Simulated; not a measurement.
# O9P3CeNi, PBE: a self-consistent calculation at fixed positions

Program: an electronic-structure code (development build), plane waves with its own PAW datasets. The cell is disordered. It was generated, and needn't be a real material.

## Input

Lengths are in Å, energies in eV and positions fractional. Keys for the starting density, mixing and convergence are left out.

```yaml
crystal:
  lattice:
    - [6.450139, 0.353011, -0.737027]
    - [1.758012, 5.381205, 0.032994]
    - [0.287409, 0.236924, 5.931182]
  atoms:
    - { symbol: O, position: [0.291603, 0.421348, 0.582949] }
    - { symbol: O, position: [0.64079, 0.57848, 0.17726] }
    - { symbol: O, position: [0.613344, 0.247744, 0.322887] }
    - { symbol: P, position: [0.501851, 0.34389, 0.941939] }
    - { symbol: P, position: [0.056805, 0.28506, 0.78365] }
    - { symbol: P, position: [0.969449, 0.261744, 0.354618] }
    - { symbol: O, position: [0.731707, 0.252206, 0.64185] }
    - { symbol: O, position: [0.625105, 0.952006, 0.143966] }
    - { symbol: O, position: [0.95946, 0.037324, 0.04577] }
    - { symbol: Ce, position: [0.519411, 0.853467, 0.657818] }
    - { symbol: O, position: [0.362491, 0.583502, 0.303755] }
    - { symbol: O, position: [0.895317, 0.596521, 0.01497] }
    - { symbol: O, position: [0.145121, 0.637132, 0.843437] }
    - { symbol: Ni, position: [0.976603, 0.747651, 0.369695] }
kpoints:
  mp_grid: { grid: [3, 4, 3], shift: [0.0, 0.5, 0.5] }
magnetization:
  spin_polarized: false
scf:
  occupations: { method: fermi_dirac }
  lower_state_search: "off"
hamiltonian:
  pseudopotentials: { kind: paw }
  xc: pbe
basis:
  ecutwfc: 420
```

## Result

- Free energy: -19758.7346 eV per cell, -1411.3382 eV per atom (its zero depends on the PAW datasets)
- Energy extrapolated to zero smearing: -19758.4272 eV per cell
- Valence electrons: 99
- k-points at the start of the run: 18
- Spin: not polarised

Electrons near each atom are the smooth valence density's integral over a sphere (radii in Å: O 0.95, P 1.39, Ce 1.40, Ni 1.38). The spheres may overlap, only waves up to 11 Å⁻¹ are summed, and the values aren't ionic charges.

| Atom | Electrons |
|---|---|
| O 1 | 5.34 |
| O 2 | 5.29 |
| O 3 | 5.29 |
| P 4 | 3.86 |
| P 5 | 3.97 |
| P 6 | 3.88 |
| O 7 | 5.37 |
| O 8 | 5.30 |
| O 9 | 5.31 |
| Ce 10 | 9.03 |
| O 11 | 5.27 |
| O 12 | 5.30 |
| O 13 | 5.29 |
| Ni 14 | 16.90 |

Long-wave Fourier components of the smooth valence density, as its integral over the cell times exp(-iG·r), in electrons:

| h k l | d, Å | Re | Im |
|---|---|---|---|
| 1 0 0 | 6.043 | 6.89 | 11.1 |
| 0 0 1 | 5.908 | -6.85 | -12.6 |
| 0 1 0 | 5.264 | -9.80 | 12.6 |
| 1 1 0 | 4.964 | 2.39 | 20.8 |
| 1 0 -1 | 4.429 | -9.69 | 10.1 |
| 0 1 1 | 4.113 | 12.9 | -0.84 |
| 1 0 1 | 4.046 | 11.2 | -0.72 |
| 1 1 1 | 3.816 | 7.37 | -13.8 |
| 1 1 -1 | 3.785 | -11.4 | -5.22 |
| 0 1 -1 | 3.770 | -8.96 | -2.11 |
| 1 -1 0 | 3.403 | -3.49 | -2.92 |
| 2 1 0 | 3.165 | 4.45 | 10.9 |
| 1 -1 -1 | 3.096 | 14.4 | 11.2 |
| 2 0 0 | 3.022 | 16.7 | -2.92 |

This state isn't known to be the ground state.
